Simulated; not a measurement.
# GaMn3C, r2SCAN50: a self-consistent calculation at fixed positions

Program: an electronic-structure code (development build), plane waves with its own PAW datasets. The cell matches entry 1008110 of the Crystallography Open Database, at 1.028 times its volume per atom.

## Input

Lengths are in Å, energies in eV and positions fractional. Keys for the starting density, mixing and convergence are left out.

```yaml
crystal:
  lattice:
    - [3.931509, 0.0, 0.0]
    - [0.0, 3.931509, 0.0]
    - [0.0, 0.0, 3.931509]
  atoms:
    - { symbol: Ga, position: [0.0, 0.0, 0.0], spin: 0.0 }
    - { symbol: Mn, position: [0.0, 0.5, 0.5], spin: 4.5 }
    - { symbol: Mn, position: [0.5, 0.0, 0.5], spin: 4.5 }
    - { symbol: Mn, position: [0.5, 0.5, 0.0], spin: 4.5 }
    - { symbol: C, position: [0.5, 0.5, 0.5], spin: 0.0 }
kpoints:
  mp_grid: { grid: [5, 5, 5], shift: [0, 0, 0] }
magnetization:
  spin_polarized: true
scf:
  occupations: { method: cold, width: 0.0622 }
hamiltonian:
  pseudopotentials: { kind: paw }
  xc: r2scan50
basis:
  ecutwfc: 500
```

## Result

- Free energy: -15743.8011 eV per cell, -3148.7602 eV per atom (its zero depends on the PAW datasets)
- Energy extrapolated to zero smearing: -15743.8010 eV per cell
- Valence electrons: 62
- k-points at the start of the run: 10
- Spin: collinear
- Total spin moment of the cell: about 11.9 μB

Electrons near each atom are the smooth valence density's integral over a sphere (radii in Å: Ga 1.40, Mn 1.40, C 1.06). The spheres may overlap, only waves up to 11 Å⁻¹ are summed, and the values aren't ionic charges. The spin moments are the program's own, from other spheres that don't overlap.

| Atom | Electrons | Spin moment, μB |
|---|---|---|
| Ga 1 | 12.27 | -0.34 |
| Mn 2 | 14.81 | 3.70 |
| Mn 3 | 14.81 | 3.70 |
| Mn 4 | 14.81 | 3.70 |
| C 5 | 4.37 | -0.28 |

Long-wave Fourier components of the smooth valence density, as its integral over the cell times exp(-iG·r), in electrons:

| h k l | d, Å | Re | Im |
|---|---|---|---|
| 0 0 1 | 3.932 | -4.55 | 0.00 |
| 0 1 0 | 3.932 | -4.55 | 0.00 |
| 1 0 0 | 3.932 | -4.55 | 0.00 |
| 0 1 1 | 2.780 | 1.17 | 0.00 |
| 0 1 -1 | 2.780 | 1.17 | 0.00 |
| 1 0 1 | 2.780 | 1.17 | 0.00 |
| 1 0 -1 | 2.780 | 1.17 | 0.00 |
| 1 1 0 | 2.780 | 1.17 | 0.00 |
| 1 -1 0 | 2.780 | 1.17 | 0.00 |
| 1 1 1 | 2.270 | 31.3 | 0.00 |
| 1 1 -1 | 2.270 | 31.3 | 0.00 |
| 1 -1 1 | 2.270 | 31.3 | 0.00 |
| 1 -1 -1 | 2.270 | 31.3 | 0.00 |
| 0 0 2 | 1.966 | 30.2 | 0.00 |

This state isn't known to be the ground state.
